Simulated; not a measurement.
# Hf4C4, a composed functional: a self-consistent calculation at fixed positions

Program: an electronic-structure code (development build), plane waves with its own PAW datasets. The cell is a known structure type with other elements put in, at an estimated volume, with no exact symmetry. It was generated, and needn't be a real material.

## Input

Lengths are in Å, energies in eV and positions fractional. Keys for the starting density, mixing and convergence are left out.

```yaml
crystal:
  lattice:
    - [-2.17494879, -0.06188365, 2.17087864]
    - [2.14299067, -4.48888765, 2.26268682]
    - [2.20157134, 4.42370102, 2.07373389]
  atoms:
    - { symbol: Hf, position: [0.003602, 0.010174, 0.022084] }
    - { symbol: Hf, position: [0.980159, 0.479378, 0.479338] }
    - { symbol: Hf, position: [0.548453, 0.000601, 0.493938] }
    - { symbol: Hf, position: [0.503732, 0.506008, 0.991485] }
    - { symbol: C, position: [0.00271, 0.252166, 0.756759] }
    - { symbol: C, position: [0.997648, 0.754299, 0.269324] }
    - { symbol: C, position: [0.4678, 0.239253, 0.23028] }
    - { symbol: C, position: [0.476778, 0.74528, 0.744243] }
kpoints:
  mp_grid: { grid: [6, 4, 4], shift: [0.5, 0.0, 0.5] }
magnetization:
  spin_polarized: false
scf:
  occupations: { method: fermi_dirac }
  lower_state_search: "off"
hamiltonian:
  pseudopotentials: { kind: paw }
  xc: { exchange: { rpw86: 0.78, rpbe: 0.22 }, correlation: lda }
basis:
  ecutwfc: 420
```

## Result

- Free energy: -64490.3120 eV per cell, -8061.2890 eV per atom (its zero depends on the PAW datasets)
- Energy extrapolated to zero smearing: -64490.2981 eV per cell
- Valence electrons: 120
- k-points at the start of the run: 48
- Spin: not polarised

Electrons near each atom are the smooth valence density's integral over a sphere (radii in Å: Hf 1.40, C 1.06). The spheres may overlap, only waves up to 11 Å⁻¹ are summed, and the values aren't ionic charges.

| Atom | Electrons |
|---|---|
| Hf 1 | 24.96 |
| Hf 2 | 24.83 |
| Hf 3 | 24.92 |
| Hf 4 | 24.81 |
| C 5 | 4.27 |
| C 6 | 4.34 |
| C 7 | 4.47 |
| C 8 | 4.16 |

Long-wave Fourier components of the smooth valence density, as its integral over the cell times exp(-iG·r), in electrons:

| h k l | d, Å | Re | Im |
|---|---|---|---|
| 0 1 0 | 5.104 | 0.35 | -3.53 |
| 0 0 1 | 5.005 | -0.01 | -5.53 |
| 0 1 -1 | 4.453 | 0.06 | 3.83 |
| 1 0 0 | 3.071 | 0.77 | 6.66 |
| 0 1 1 | 3.069 | -0.91 | -1.13 |
| 0 2 -1 | 2.695 | 0.11 | -3.31 |
| 1 1 0 | 2.656 | 0.91 | -1.54 |
| 0 1 -2 | 2.651 | 0.56 | 6.57 |
| 1 0 -1 | 2.647 | -1.30 | -2.26 |
| 1 -1 0 | 2.608 | 0.86 | 5.61 |
| 1 0 1 | 2.590 | -0.66 | -11.2 |
| 1 1 -1 | 2.576 | 52.9 | -5.24 |
| 0 2 0 | 2.552 | 53.0 | 0.47 |
| 0 0 2 | 2.502 | 51.8 | 2.55 |

This state isn't known to be the ground state.
